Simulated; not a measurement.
# Ir2Ga2, a composed functional: a self-consistent calculation at fixed positions

Program: an electronic-structure code (development build), plane waves with its own PAW datasets. The cell is a known structure type with other elements put in, at an estimated volume. It was generated, and needn't be a real material.

## Input

Lengths are in Å, energies in eV and positions fractional. Keys for the starting density, mixing and convergence are left out.

```yaml
crystal:
  lattice:
    - [1.874716, 3.247102, 0.0]
    - [-1.874716, 3.247102, 0.0]
    - [0.0, 0.0, 5.303845]
  atoms:
    - { symbol: Ir, position: [0.0, 0.0, 0.0] }
    - { symbol: Ir, position: [0.0, 0.0, 0.5] }
    - { symbol: Ga, position: [0.3333, 0.3334, 0.25] }
    - { symbol: Ga, position: [0.6666, 0.6667, 0.75] }
kpoints:
  mp_grid: { grid: [6, 6, 4], shift: [0.0, 0.0, 0.5] }
magnetization:
  spin_polarized: false
scf:
  occupations: { method: fermi_dirac }
  lower_state_search: "off"
hamiltonian:
  pseudopotentials: { kind: paw }
  xc: { exchange: r2scan, correlation: pbesol }
basis:
  ecutwfc: 500
```

## Result

- Free energy: -31515.4337 eV per cell, -7878.8584 eV per atom (its zero depends on the PAW datasets)
- Energy extrapolated to zero smearing: -31515.3762 eV per cell
- Valence electrons: 60
- k-points at the start of the run: 26
- Spin: not polarised

Electrons near each atom are the smooth valence density's integral over a sphere (radii in Å: Ir 1.40, Ga 1.40). The spheres may overlap, only waves up to 11 Å⁻¹ are summed, and the values aren't ionic charges.

| Atom | Electrons |
|---|---|
| Ir 1 | 16.21 |
| Ir 2 | 16.21 |
| Ga 3 | 12.43 |
| Ga 4 | 12.43 |

Long-wave Fourier components of the smooth valence density, as the integral over the cell of the density times exp(-iG·r), in electrons:

| h k l | d, Å | Re | Im |
|---|---|---|---|
| 0 1 0 | 3.247 | 12.0 | 0.00 |
| 1 0 0 | 3.247 | 12.0 | 0.00 |
| 1 1 0 | 3.247 | 12.0 | 0.00 |
| 0 1 1 | 2.769 | -15.0 | 0.00 |
| 0 1 -1 | 2.769 | 15.0 | 0.00 |
| 1 0 1 | 2.769 | -15.0 | 0.00 |
| 1 0 -1 | 2.769 | 15.0 | 0.00 |
| 1 1 1 | 2.769 | 15.0 | 0.00 |
| 1 1 -1 | 2.769 | -15.0 | 0.00 |
| 0 0 2 | 2.652 | 0.54 | 0.00 |
| 0 1 2 | 2.054 | 19.1 | 0.00 |
| 0 1 -2 | 2.054 | 19.1 | 0.00 |
| 1 0 2 | 2.054 | 19.1 | 0.00 |
| 1 0 -2 | 2.054 | 19.1 | 0.00 |

This state isn't known to be the ground state.
